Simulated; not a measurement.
# AgSb2F12, r2SCAN: a self-consistent calculation at fixed positions

Program: an electronic-structure code (development build), plane waves with its own PAW datasets. The cell matches entry 4027805 of the Crystallography Open Database, at 1.016 times its volume per atom.

## Input

Lengths are in Å, energies in eV and positions fractional. Keys for the starting density, mixing and convergence are left out.

```yaml
crystal:
  lattice:
    - [5.25119541, 0.0, 0.0]
    - [2.29724721, 4.99227448, 0.0]
    - [0.15093166, 2.31679846, 8.51381217]
  atoms:
    - { symbol: Ag, position: [0.5, 0.5, 0.5] }
    - { symbol: Sb, position: [0.73221, 0.01298, 0.234] }
    - { symbol: Sb, position: [0.26779, 0.98702, 0.766] }
    - { symbol: F, position: [0.3479, 0.2279, 0.2258] }
    - { symbol: F, position: [0.6521, 0.7721, 0.7742] }
    - { symbol: F, position: [0.7739, 0.2253, 0.3719] }
    - { symbol: F, position: [0.2261, 0.7747, 0.6281] }
    - { symbol: F, position: [0.6906, 0.773, 0.1338] }
    - { symbol: F, position: [0.3094, 0.227, 0.8662] }
    - { symbol: F, position: [0.7935, 0.2401, 0.0606] }
    - { symbol: F, position: [0.2065, 0.7599, 0.9394] }
    - { symbol: F, position: [0.6922, 0.7728, 0.431] }
    - { symbol: F, position: [0.3078, 0.2272, 0.569] }
    - { symbol: F, position: [0.1209, 0.792, 0.2899] }
    - { symbol: F, position: [0.8791, 0.208, 0.7101] }
kpoints:
  mp_grid: { grid: [4, 4, 2], shift: [0.0, 0.5, 0.0] }
magnetization:
  spin_polarized: false
scf:
  occupations: { method: fermi_dirac }
  lower_state_search: "off"
hamiltonian:
  pseudopotentials: { kind: paw }
  xc: r2scan
basis:
  ecutwfc: 500
```

## Result

- Free energy: -30317.6404 eV per cell, -2021.1760 eV per atom (its zero depends on the PAW datasets)
- Energy extrapolated to zero smearing: -30317.5748 eV per cell
- Valence electrons: 133
- k-points at the start of the run: 16
- Spin: not polarised

Electrons near each atom are the smooth valence density's integral over a sphere (radii in Å: Ag 1.40, Sb 1.40, F 0.96). The spheres may overlap, only waves up to 11 Å⁻¹ are summed, and the values aren't ionic charges.

| Atom | Electrons |
|---|---|
| Ag 1 | 17.82 |
| Sb 2 | 14.38 |
| Sb 3 | 14.38 |
| F 4 | 6.77 |
| F 5 | 6.77 |
| F 6 | 6.76 |
| F 7 | 6.76 |
| F 8 | 6.77 |
| F 9 | 6.77 |
| F 10 | 6.77 |
| F 11 | 6.77 |
| F 12 | 6.76 |
| F 13 | 6.76 |
| F 14 | 6.77 |
| F 15 | 6.77 |

Long-wave Fourier components of the smooth valence density, as the integral over the cell of the density times exp(-iG·r), in electrons:

| h k l | d, Å | Re | Im |
|---|---|---|---|
| 0 0 1 | 8.514 | -16.2 | 0.00 |
| 0 1 0 | 4.817 | 18.4 | 0.00 |
| 0 1 1 | 4.763 | 14.7 | 0.00 |
| 1 0 0 | 4.748 | -20.0 | 0.00 |
| 1 1 0 | 4.467 | 14.4 | 0.00 |
| 1 0 -1 | 4.330 | -15.4 | 0.00 |
| 0 0 2 | 4.257 | -13.6 | 0.00 |
| 1 1 1 | 4.229 | 15.2 | 0.00 |
| 1 0 1 | 3.985 | 42.5 | 0.00 |
| 0 1 -1 | 3.788 | 16.0 | 0.00 |
| 1 1 -1 | 3.729 | -40.2 | 0.00 |
| 0 1 2 | 3.710 | -39.5 | 0.00 |
| 1 1 2 | 3.346 | 16.8 | 0.00 |
| 1 0 -2 | 3.335 | -15.8 | 0.00 |

This state isn't known to be the ground state.
